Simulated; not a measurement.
# Pt4Ge4, a composed functional: a self-consistent calculation at fixed positions

Program: an electronic-structure code (development build), plane waves with its own PAW datasets. The cell is strained, with displaced atoms. It was generated, and needn't be a real material.

## Input

Lengths are in Å, energies in eV and positions fractional. Keys for the starting density, mixing and convergence are left out.

```yaml
crystal:
  lattice:
    - [6.328821, -0.066335, 0.051061]
    - [-0.062456, 5.667814, 0.062582]
    - [0.031041, 0.040407, 3.772113]
  atoms:
    - { symbol: Pt, position: [0.213791, 0.052794, 0.311235] }
    - { symbol: Pt, position: [0.832291, 0.946063, 0.710664] }
    - { symbol: Pt, position: [0.690468, 0.457201, 0.752716] }
    - { symbol: Pt, position: [0.367095, 0.557451, 0.250798] }
    - { symbol: Ge, position: [0.652641, 0.254674, 0.267726] }
    - { symbol: Ge, position: [0.41926, 0.819068, 0.715348] }
    - { symbol: Ge, position: [0.11881, 0.332856, 0.778091] }
    - { symbol: Ge, position: [0.874091, 0.660011, 0.232443] }
kpoints:
  mp_grid: { grid: [2, 2, 3], shift: [0, 0, 0] }
magnetization:
  spin_polarized: false
scf:
  occupations: { method: fermi_dirac }
hamiltonian:
  pseudopotentials: { kind: paw }
  xc:
    exchange: hjs_pbesol
    correlation: pbesol
    exx: { coeff: 0.19, omega: 0.278 }
basis:
  ecutwfc: 420
```

## Result

The hybrid ran on the mesh above. Its free energy and density were then corrected to a 3×3×5 mesh, by adding the change that a PBEsol run showed between the two meshes.

- Free energy: -66703.8258 eV per cell, -8337.9782 eV per atom (its zero depends on the PAW datasets)
- Valence electrons: 128
- k-points at the start of the run: 8
- Spin: not polarised

Electrons near each atom are the smooth valence density's integral over a sphere (radii in Å: Pt 1.40, Ge 1.40). The spheres may overlap, only waves up to 11 Å⁻¹ are summed, and the values aren't ionic charges.

| Atom | Electrons |
|---|---|
| Pt 1 | 17.05 |
| Pt 2 | 17.05 |
| Pt 3 | 17.59 |
| Pt 4 | 17.21 |
| Ge 5 | 13.64 |
| Ge 6 | 13.22 |
| Ge 7 | 12.91 |
| Ge 8 | 13.17 |

Long-wave Fourier components of the smooth valence density, as its integral over the cell times exp(-iG·r), in electrons:

| h k l | d, Å | Re | Im |
|---|---|---|---|
| 1 0 0 | 6.327 | -5.18 | 5.90 |
| 0 1 0 | 5.666 | -7.99 | 0.05 |
| 1 -1 0 | 4.267 | 11.2 | -3.68 |
| 1 1 0 | 4.176 | 9.93 | -10.8 |
| 0 0 1 | 3.771 | -8.38 | 0.26 |
| 1 0 1 | 3.263 | -11.0 | 5.91 |
| 1 0 -1 | 3.216 | 15.0 | -2.32 |
| 0 1 1 | 3.172 | -11.1 | 3.88 |
| 2 0 0 | 3.163 | -23.0 | 7.49 |
| 0 1 -1 | 3.108 | -7.14 | -5.86 |
| 1 1 1 | 2.837 | 8.87 | -4.62 |
| 1 -1 -1 | 2.833 | 22.6 | 1.64 |
| 0 2 0 | 2.833 | 8.58 | 5.90 |
| 1 -1 1 | 2.818 | -24.4 | 1.25 |

This state isn't known to be the ground state.
